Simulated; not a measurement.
# Ag8Se16Al8, r2SCAN: a self-consistent calculation at fixed positions

Program: an electronic-structure code (development build), plane waves with its own PAW datasets. The cell is a crystal's, with a point defect. It was generated, and needn't be a real material.

## Input

Lengths are in Å, energies in eV and positions fractional. Keys for the starting density, mixing and convergence are left out.

```yaml
crystal:
  lattice:
    - [-3.012491, 8.896602, 5.628473]
    - [8.750738, -2.953008, 5.448789]
    - [3.193581, 3.134098, -5.808318]
  atoms:
    - { symbol: Ag, position: [0.002187, 0.998144, 0.992794] }
    - { symbol: Ag, position: [0.999113, 0.497616, 0.503691] }
    - { symbol: Ag, position: [0.49736, 0.992076, 0.498146] }
    - { symbol: Ag, position: [0.502887, 0.498302, 0.994399] }
    - { symbol: Ag, position: [0.377447, 0.127427, 0.008063] }
    - { symbol: Ag, position: [0.37108, 0.626157, 0.504282] }
    - { symbol: Ag, position: [0.870336, 0.119004, 0.499318] }
    - { symbol: Ag, position: [0.881689, 0.627112, 0.006475] }
    - { symbol: Se, position: [0.189034, 0.198654, 0.143387] }
    - { symbol: Se, position: [0.187657, 0.693033, 0.63924] }
    - { symbol: Se, position: [0.687065, 0.192413, 0.633454] }
    - { symbol: Se, position: [0.687042, 0.696471, 0.13169] }
    - { symbol: Se, position: [0.303092, 0.06366, 0.614204] }
    - { symbol: Se, position: [0.303078, 0.558543, 0.113033] }
    - { symbol: Se, position: [0.808142, 0.059189, 0.114477] }
    - { symbol: Se, position: [0.804951, 0.56138, 0.620445] }
    - { symbol: Se, position: [0.429671, 0.428944, 0.61939] }
    - { symbol: Se, position: [0.445054, 0.92498, 0.1203] }
    - { symbol: Se, position: [0.931219, 0.431441, 0.105623] }
    - { symbol: Se, position: [0.937462, 0.923845, 0.605558] }
    - { symbol: Al, position: [0.073796, 0.312836, 0.63836] }
    - { symbol: Se, position: [0.078376, 0.815467, 0.134113] }
    - { symbol: Se, position: [0.563239, 0.304487, 0.124068] }
    - { symbol: Se, position: [0.567693, 0.813613, 0.636609] }
    - { symbol: Al, position: [0.250451, 0.253311, 0.497183] }
    - { symbol: Al, position: [0.253402, 0.74963, 0.002523] }
    - { symbol: Se, position: [0.746337, 0.250268, 0.989869] }
    - { symbol: Al, position: [0.750154, 0.747478, 0.49169] }
    - { symbol: Al, position: [0.126032, 0.37743, 0.00218] }
    - { symbol: Al, position: [0.12644, 0.875404, 0.497734] }
    - { symbol: Al, position: [0.626876, 0.379014, 0.492972] }
    - { symbol: Al, position: [0.627261, 0.881788, 0.002153] }
kpoints:
  mp_grid: { grid: [2, 2, 3], shift: [0.5, 0.0, 0.5] }
magnetization:
  spin_polarized: false
scf:
  occupations: { method: gaussian, width: 0.0126 }
  lower_state_search: "off"
hamiltonian:
  pseudopotentials: { kind: paw }
  xc: r2scan
basis:
  ecutwfc: 500
```

## Result

- Free energy: -152817.6005 eV per cell, -4775.5500 eV per atom (its zero depends on the PAW datasets)
- Energy extrapolated to zero smearing: -152817.6005 eV per cell
- Valence electrons: 432
- k-points at the start of the run: 6
- Spin: not polarised

Electrons near each atom are the smooth valence density's integral over a sphere (radii in Å: Ag 1.40, Se 1.40, Al 1.40). The spheres may overlap, only waves up to 11 Å⁻¹ are summed, and the values aren't ionic charges.

| Atom | Electrons |
|---|---|
| Ag 1 | 18.09 |
| Ag 2 | 18.08 |
| Ag 3 | 18.13 |
| Ag 4 | 18.11 |
| Ag 5 | 18.12 |
| Ag 6 | 18.12 |
| Ag 7 | 18.09 |
| Ag 8 | 18.13 |
| Se 9 | 15.16 |
| Se 10 | 15.14 |
| Se 11 | 15.10 |
| Se 12 | 15.15 |
| Se 13 | 15.15 |
| Se 14 | 15.17 |
| Se 15 | 15.12 |
| Se 16 | 15.17 |
| Se 17 | 15.17 |
| Se 18 | 15.18 |
| Se 19 | 15.12 |
| Se 20 | 15.17 |
| Al 21 | 2.06 |
| Se 22 | 15.16 |
| Se 23 | 15.14 |
| Se 24 | 15.15 |
| Al 25 | 2.18 |
| Al 26 | 2.02 |
| Se 27 | 14.93 |
| Al 28 | 1.98 |
| Al 29 | 2.12 |
| Al 30 | 2.00 |
| Al 31 | 1.92 |
| Al 32 | 2.07 |

Long-wave Fourier components of the smooth valence density, as the integral over the cell of the density times exp(-iG·r), in electrons:

| h k l | d, Å | Re | Im |
|---|---|---|---|
| 1 0 0 | 10.500 | -12.3 | 16.3 |
| 0 1 0 | 10.309 | 5.59 | 0.40 |
| 1 -1 0 | 8.347 | -14.0 | -11.6 |
| 0 0 1 | 7.059 | 21.8 | -7.19 |
| 1 1 0 | 6.651 | 19.3 | 11.8 |
| 1 0 -1 | 6.555 | 11.2 | 18.1 |
| 0 1 -1 | 6.477 | 2.24 | -20.6 |
| 1 1 -1 | 5.664 | 13.3 | -14.2 |
| 1 -1 -1 | 5.407 | 31.1 | -42.2 |
| 1 -1 1 | 5.373 | 45.1 | -47.8 |
| 1 0 1 | 5.345 | 0.94 | 2.45 |
| 0 1 1 | 5.336 | -13.4 | -21.2 |
| 2 0 0 | 5.250 | 30.7 | 60.9 |
| 2 -1 0 | 5.168 | -4.39 | -26.8 |

This state isn't known to be the ground state.
